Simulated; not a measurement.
# Ge8Nd4Li4, PBE: a self-consistent calculation at fixed positions

Program: an electronic-structure code (development build), plane waves with its own PAW datasets. The cell is strained, with displaced atoms. It was generated, and needn't be a real material.

## Input

Lengths are in Å, energies in eV and positions fractional. Keys for the starting density, mixing and convergence are left out.

```yaml
crystal:
  lattice:
    - [7.881422, 0.021952, 0.069604]
    - [0.011116, 3.941204, 0.002456]
    - [0.095313, 0.00664, 10.718095]
  atoms:
    - { symbol: Ge, position: [0.207363, 0.282678, 0.061656] }
    - { symbol: Ge, position: [0.245073, 0.691223, 0.567101] }
    - { symbol: Ge, position: [0.691349, 0.223851, 0.452915] }
    - { symbol: Ge, position: [0.775949, 0.773767, 0.91924] }
    - { symbol: Ge, position: [0.130407, 0.194403, 0.697855] }
    - { symbol: Ge, position: [0.355879, 0.742364, 0.160713] }
    - { symbol: Ge, position: [0.659846, 0.274847, 0.844597] }
    - { symbol: Ge, position: [0.867706, 0.788457, 0.315118] }
    - { symbol: Nd, position: [0.131537, 0.233563, 0.36995] }
    - { symbol: Nd, position: [0.377918, 0.748872, 0.89123] }
    - { symbol: Nd, position: [0.622419, 0.289262, 0.151405] }
    - { symbol: Nd, position: [0.868111, 0.807968, 0.628182] }
    - { symbol: Li, position: [0.501118, 0.227496, 0.614566] }
    - { symbol: Li, position: [0.973538, 0.793872, 0.077982] }
    - { symbol: Li, position: [0.028918, 0.253931, 0.909492] }
    - { symbol: Li, position: [0.489742, 0.692605, 0.427295] }
kpoints:
  mp_grid: { grid: [3, 5, 2], shift: [0.5, 0.5, 0.5] }
magnetization:
  spin_polarized: false
scf:
  occupations: { method: fermi_dirac }
  lower_state_search: "off"
hamiltonian:
  pseudopotentials: { kind: paw }
  xc: pbe
basis:
  ecutwfc: 420
```

## Result

- Free energy: -64503.4671 eV per cell, -4031.4667 eV per atom (its zero depends on the PAW datasets)
- Energy extrapolated to zero smearing: -64502.2403 eV per cell
- Valence electrons: 180
- k-points at the start of the run: 15
- Spin: not polarised

Electrons near each atom are the smooth valence density's integral over a sphere (radii in Å: Ge 1.40, Nd 1.40, Li 1.40). The spheres may overlap, only waves up to 11 Å⁻¹ are summed, and the values aren't ionic charges.

| Atom | Electrons |
|---|---|
| Ge 1 | 13.13 |
| Ge 2 | 13.05 |
| Ge 3 | 12.98 |
| Ge 4 | 13.22 |
| Ge 5 | 13.04 |
| Ge 6 | 13.10 |
| Ge 7 | 13.18 |
| Ge 8 | 12.93 |
| Nd 9 | 11.53 |
| Nd 10 | 11.59 |
| Nd 11 | 11.52 |
| Nd 12 | 11.60 |
| Li 13 | 2.84 |
| Li 14 | 2.93 |
| Li 15 | 3.10 |
| Li 16 | 2.93 |

Long-wave Fourier components of the smooth valence density, as its integral over the cell times exp(-iG·r), in electrons:

| h k l | d, Å | Re | Im |
|---|---|---|---|
| 0 0 1 | 10.717 | 4.02 | 1.52 |
| 1 0 0 | 7.880 | 2.83 | 0.13 |
| 1 0 1 | 6.403 | -20.9 | 1.84 |
| 1 0 -1 | 6.296 | -16.1 | -5.35 |
| 0 0 2 | 5.358 | 7.51 | 1.37 |
| 1 0 2 | 4.468 | -39.0 | -4.15 |
| 1 0 -2 | 4.395 | 27.7 | -1.70 |
| 0 1 0 | 3.941 | 3.29 | -0.47 |
| 2 0 0 | 3.940 | -40.6 | -9.34 |
| 2 0 1 | 3.720 | 6.36 | 1.70 |
| 0 1 1 | 3.700 | -2.92 | 4.26 |
| 0 1 -1 | 3.698 | -7.33 | -1.79 |
| 2 0 -1 | 3.677 | -10.5 | 10.5 |
| 0 0 3 | 3.572 | -5.80 | 6.24 |

This state isn't known to be the ground state.
